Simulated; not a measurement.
# Se2C2N6H6, PBE: a self-consistent calculation at fixed positions

Program: an electronic-structure code (development build), plane waves with its own PAW datasets. The cell is a known structure type with other elements put in, at an estimated volume. It was generated, and needn't be a real material.

## Input

Lengths are in Å, energies in eV and positions fractional. Keys for the starting density, mixing and convergence are left out.

```yaml
crystal:
  lattice:
    - [2.615554, 4.530278, 0.0]
    - [-2.615564, 4.530278, 0.0]
    - [0.0, 0.0, 6.63426]
  atoms:
    - { symbol: Se, position: [0.0, 0.0, 0.0] }
    - { symbol: Se, position: [0.0, 0.0, 0.5] }
    - { symbol: C, position: [0.33333, 0.33334, 0.25] }
    - { symbol: C, position: [0.66667, 0.66666, 0.75] }
    - { symbol: "N", position: [0.3174, 0.0806, 0.25] }
    - { symbol: "N", position: [0.9194, 0.398, 0.75] }
    - { symbol: "N", position: [0.602, 0.3174, 0.25] }
    - { symbol: "N", position: [0.6826, 0.9194, 0.75] }
    - { symbol: "N", position: [0.0806, 0.602, 0.25] }
    - { symbol: "N", position: [0.398, 0.6826, 0.75] }
    - { symbol: H, position: [0.5294, 0.9097, 0.25] }
    - { symbol: H, position: [0.0903, 0.4391, 0.75] }
    - { symbol: H, position: [0.5609, 0.5294, 0.25] }
    - { symbol: H, position: [0.4706, 0.0903, 0.75] }
    - { symbol: H, position: [0.9097, 0.5609, 0.25] }
    - { symbol: H, position: [0.4391, 0.4706, 0.75] }
kpoints:
  mp_grid: { grid: [4, 4, 3], shift: [0.0, 0.0, 0.0] }
magnetization:
  spin_polarized: false
scf:
  occupations: { method: fermi_dirac, width: 0.1464 }
  lower_state_search: "off"
hamiltonian:
  pseudopotentials: { kind: paw }
  xc: pbe
basis:
  ecutwfc: 420
```

## Result

- Free energy: -13832.2583 eV per cell, -864.5161 eV per atom (its zero depends on the PAW datasets)
- Energy extrapolated to zero smearing: -13832.0425 eV per cell
- Valence electrons: 76
- k-points at the start of the run: 8
- Spin: not polarised

Electrons near each atom are the smooth valence density's integral over a sphere (radii in Å: Se 1.40, C 1.06, N 1.02, H 0.66). The spheres may overlap, only waves up to 11 Å⁻¹ are summed, and the values aren't ionic charges.

| Atom | Electrons |
|---|---|
| Se 1 | 14.51 |
| Se 2 | 14.51 |
| C 3 | 5.17 |
| C 4 | 5.17 |
| N 5 | 5.26 |
| N 6 | 5.26 |
| N 7 | 5.26 |
| N 8 | 5.26 |
| N 9 | 5.26 |
| N 10 | 5.26 |
| H 11 | 0.97 |
| H 12 | 0.97 |
| H 13 | 0.97 |
| H 14 | 0.97 |
| H 15 | 0.97 |
| H 16 | 0.97 |

Long-wave Fourier components of the smooth valence density, as its integral over the cell times exp(-iG·r), in electrons:

| h k l | d, Å | Re | Im |
|---|---|---|---|
| 1 1 0 | 4.530 | 18.9 | 0.00 |
| 1 0 0 | 4.530 | 18.9 | 0.00 |
| 0 1 0 | 4.530 | 18.9 | 0.00 |
| 1 1 1 | 3.741 | 9.41 | 0.00 |
| 1 1 -1 | 3.741 | -9.41 | 0.00 |
| 1 0 1 | 3.741 | -9.41 | 0.00 |
| 1 0 -1 | 3.741 | 9.41 | 0.00 |
| 0 1 1 | 3.741 | -9.41 | 0.00 |
| 0 1 -1 | 3.741 | 9.41 | 0.00 |
| 0 0 2 | 3.317 | -7.11 | 0.00 |
| 0 1 2 | 2.676 | 25.0 | 0.00 |
| 0 1 -2 | 2.676 | 25.0 | 0.00 |
| 1 0 2 | 2.676 | 25.0 | 0.00 |
| 1 0 -2 | 2.676 | 25.0 | 0.00 |

This state isn't known to be the ground state.
